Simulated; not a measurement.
# O6Ti2B2, PBE: a self-consistent calculation at fixed positions

Program: an electronic-structure code (development build), plane waves with its own PAW datasets. The cell is strained, with displaced atoms. It was generated, and needn't be a real material.

## Input

Lengths are in Å, energies in eV and positions fractional. Keys for the starting density, mixing and convergence are left out.

```yaml
crystal:
  lattice:
    - [2.250379, 3.978452, 0.016436]
    - [-2.319003, 4.018072, 0.022831]
    - [0.016053, -2.641326, 4.891258]
  atoms:
    - { symbol: O, position: [0.97044, 0.233167, 0.756218] }
    - { symbol: O, position: [0.550202, 0.951647, 0.763568] }
    - { symbol: O, position: [0.253137, 0.516087, 0.740323] }
    - { symbol: O, position: [0.014837, 0.75991, 0.206629] }
    - { symbol: O, position: [0.491076, 0.028976, 0.239543] }
    - { symbol: O, position: [0.734543, 0.461554, 0.241633] }
    - { symbol: Ti, position: [0.016806, 0.007734, 0.002673] }
    - { symbol: Ti, position: [0.516852, 0.463094, 0.488479] }
    - { symbol: B, position: [0.249212, 0.260069, 0.765178] }
    - { symbol: B, position: [0.722289, 0.761377, 0.21765] }
kpoints:
  mp_grid: { grid: [5, 5, 4], shift: [0.0, 0.0, 0.5] }
magnetization:
  spin_polarized: false
scf:
  occupations: { method: fermi_dirac }
  lower_state_search: "off"
hamiltonian:
  pseudopotentials: { kind: paw }
  xc: pbe
basis:
  ecutwfc: 420
```

## Result

- Free energy: -8723.6272 eV per cell, -872.3627 eV per atom (its zero depends on the PAW datasets)
- Energy extrapolated to zero smearing: -8723.4789 eV per cell
- Valence electrons: 66
- k-points at the start of the run: 50
- Spin: not polarised

Electrons near each atom are the smooth valence density's integral over a sphere (radii in Å: O 0.95, Ti 1.40, B 1.15). The spheres may overlap, only waves up to 11 Å⁻¹ are summed, and the values aren't ionic charges.

| Atom | Electrons |
|---|---|
| O 1 | 6.02 |
| O 2 | 5.89 |
| O 3 | 6.03 |
| O 4 | 5.95 |
| O 5 | 6.21 |
| O 6 | 5.90 |
| Ti 7 | 11.62 |
| Ti 8 | 11.32 |
| B 9 | 6.11 |
| B 10 | 6.47 |

Long-wave Fourier components of the smooth valence density, as its integral over the cell times exp(-iG·r), in electrons:

| h k l | d, Å | Re | Im |
|---|---|---|---|
| 0 0 1 | 4.904 | 3.08 | -0.59 |
| 0 1 0 | 3.864 | 0.96 | -2.42 |
| 1 1 -1 | 3.848 | -1.17 | -0.50 |
| 1 0 0 | 3.806 | -0.73 | 1.75 |
| 1 1 0 | 3.527 | 7.61 | 0.83 |
| 0 1 -1 | 3.501 | 8.39 | 2.53 |
| 1 0 -1 | 3.468 | 7.11 | -2.36 |
| 0 1 1 | 2.716 | 20.6 | 2.39 |
| 1 1 -2 | 2.694 | 17.2 | -0.81 |
| 1 0 1 | 2.691 | 21.5 | 0.41 |
| 0 0 2 | 2.452 | -12.2 | -1.95 |
| 1 1 1 | 2.381 | -0.28 | -1.95 |
| 0 1 -2 | 2.361 | -2.84 | -0.76 |
| 1 0 -2 | 2.354 | 1.22 | 1.48 |

This state isn't known to be the ground state.
